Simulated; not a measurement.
# MoCNi3, r2SCAN: a self-consistent calculation at fixed positions

Program: an electronic-structure code (development build), plane waves with its own PAW datasets. The cell is a known structure type with other elements put in, then strained and with its atoms displaced. It was generated, and needn't be a real material.

## Input

Lengths are in Å, energies in eV and positions fractional. Keys for the starting density, mixing and convergence are left out.

```yaml
crystal:
  lattice:
    - [3.802321, 0.04113, 0.015174]
    - [0.04113, 3.688538, 0.062078]
    - [0.015174, 0.062078, 3.956985]
  atoms:
    - { symbol: Mo, position: [0.013996, 0.997242, 0.000434] }
    - { symbol: C, position: [0.491395, 0.503287, 0.495522] }
    - { symbol: Ni, position: [0.004778, 0.512579, 0.506531] }
    - { symbol: Ni, position: [0.506847, 0.004463, 0.502431] }
    - { symbol: Ni, position: [0.492831, 0.498359, 0.002064] }
kpoints:
  mp_grid: { grid: [5, 5, 5], shift: [0.0, 0.0, 0.5] }
magnetization:
  spin_polarized: false
scf:
  occupations: { method: fermi_dirac }
  lower_state_search: "off"
hamiltonian:
  pseudopotentials: { kind: paw }
  xc: r2scan
basis:
  ecutwfc: 500
```

## Result

- Free energy: -22752.8009 eV per cell, -4550.5602 eV per atom (its zero depends on the PAW datasets)
- Energy extrapolated to zero smearing: -22752.6730 eV per cell
- Valence electrons: 72
- k-points at the start of the run: 63
- Spin: not polarised

Electrons near each atom are the smooth valence density's integral over a sphere (radii in Å: Mo 1.40, C 1.06, Ni 1.38). The spheres may overlap, only waves up to 11 Å⁻¹ are summed, and the values aren't ionic charges.

| Atom | Electrons |
|---|---|
| Mo 1 | 12.48 |
| C 2 | 4.16 |
| Ni 3 | 18.38 |
| Ni 4 | 18.52 |
| Ni 5 | 18.18 |

Long-wave Fourier components of the smooth valence density, as its integral over the cell times exp(-iG·r), in electrons:

| h k l | d, Å | Re | Im |
|---|---|---|---|
| 0 0 1 | 3.955 | -8.35 | 0.55 |
| 1 0 0 | 3.802 | -8.39 | -1.47 |
| 0 1 0 | 3.687 | -8.34 | 0.82 |
| 1 0 1 | 2.751 | -4.04 | -0.70 |
| 0 1 1 | 2.741 | -4.13 | -0.84 |
| 1 0 -1 | 2.731 | -4.06 | -1.81 |
| 1 1 0 | 2.676 | -4.08 | 2.64 |
| 0 1 -1 | 2.654 | -4.18 | -0.59 |
| 1 -1 0 | 2.618 | -4.27 | -0.53 |
| 1 1 1 | 2.246 | 37.9 | -2.71 |
| 1 -1 -1 | 2.201 | 37.4 | 0.97 |
| 1 1 -1 | 2.187 | 37.2 | -0.98 |
| 1 -1 1 | 2.165 | 36.9 | -0.70 |
| 0 0 2 | 1.978 | 36.5 | -1.39 |

This state isn't known to be the ground state.
